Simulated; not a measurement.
# Ta6Tl2, PBEsol: a self-consistent calculation at fixed positions

Program: an electronic-structure code (development build), plane waves with its own PAW datasets. The cell is a known structure type with other elements put in, at an estimated volume. It was generated, and needn't be a real material.

## Input

Lengths are in Å, energies in eV and positions fractional. Keys for the starting density, mixing and convergence are left out.

```yaml
crystal:
  lattice:
    - [5.287943, 0.0, 0.0]
    - [0.0, 5.287943, 0.0]
    - [0.0, 0.0, 5.287943]
  atoms:
    - { symbol: Ta, position: [0.25, 0.0, 0.5] }
    - { symbol: Ta, position: [0.5, 0.75, 0.0] }
    - { symbol: Ta, position: [0.75, 0.0, 0.5] }
    - { symbol: Ta, position: [0.5, 0.25, 0.0] }
    - { symbol: Ta, position: [0.0, 0.5, 0.75] }
    - { symbol: Ta, position: [0.0, 0.5, 0.25] }
    - { symbol: Tl, position: [0.0, 0.0, 0.0] }
    - { symbol: Tl, position: [0.5, 0.5, 0.5] }
kpoints:
  mp_grid: { grid: [4, 4, 4], shift: [0.5, 0.5, 0.5] }
magnetization:
  spin_polarized: false
scf:
  occupations: { method: fermi_dirac, width: 0.0334 }
  lower_state_search: "off"
hamiltonian:
  pseudopotentials: { kind: paw }
  xc: pbesol
basis:
  ecutwfc: 420
```

## Result

- Free energy: -81428.0105 eV per cell, -10178.5013 eV per atom (its zero depends on the PAW datasets)
- Energy extrapolated to zero smearing: -81427.9809 eV per cell
- Valence electrons: 104
- k-points at the start of the run: 4
- Spin: not polarised

Electrons near each atom are the smooth valence density's integral over a sphere (radii in Å: Ta 1.40, Tl 1.40). The spheres may overlap, only waves up to 11 Å⁻¹ are summed, and the values aren't ionic charges.

| Atom | Electrons |
|---|---|
| Ta 1 | 11.30 |
| Ta 2 | 11.30 |
| Ta 3 | 11.30 |
| Ta 4 | 11.30 |
| Ta 5 | 11.30 |
| Ta 6 | 11.30 |
| Tl 7 | 11.74 |
| Tl 8 | 11.74 |

Long-wave Fourier components of the smooth valence density, as its integral over the cell times exp(-iG·r), in electrons:

| h k l | d, Å | Re | Im |
|---|---|---|---|
| 0 1 1 | 3.739 | 0.44 | 0.00 |
| 0 1 -1 | 3.739 | 0.44 | 0.00 |
| 1 0 1 | 3.739 | 0.44 | 0.00 |
| 1 0 -1 | 3.739 | 0.44 | 0.00 |
| 1 1 0 | 3.739 | 0.44 | 0.00 |
| 1 -1 0 | 3.739 | 0.44 | 0.00 |
| 0 0 2 | 2.644 | 23.1 | 0.00 |
| 0 2 0 | 2.644 | 23.1 | 0.00 |
| 2 0 0 | 2.644 | 23.1 | 0.00 |
| 0 1 2 | 2.365 | 18.6 | 0.00 |
| 0 1 -2 | 2.365 | 18.6 | 0.00 |
| 0 2 1 | 2.365 | -18.6 | 0.00 |
| 0 2 -1 | 2.365 | -18.6 | 0.00 |
| 1 0 2 | 2.365 | -18.6 | 0.00 |

This state isn't known to be the ground state.
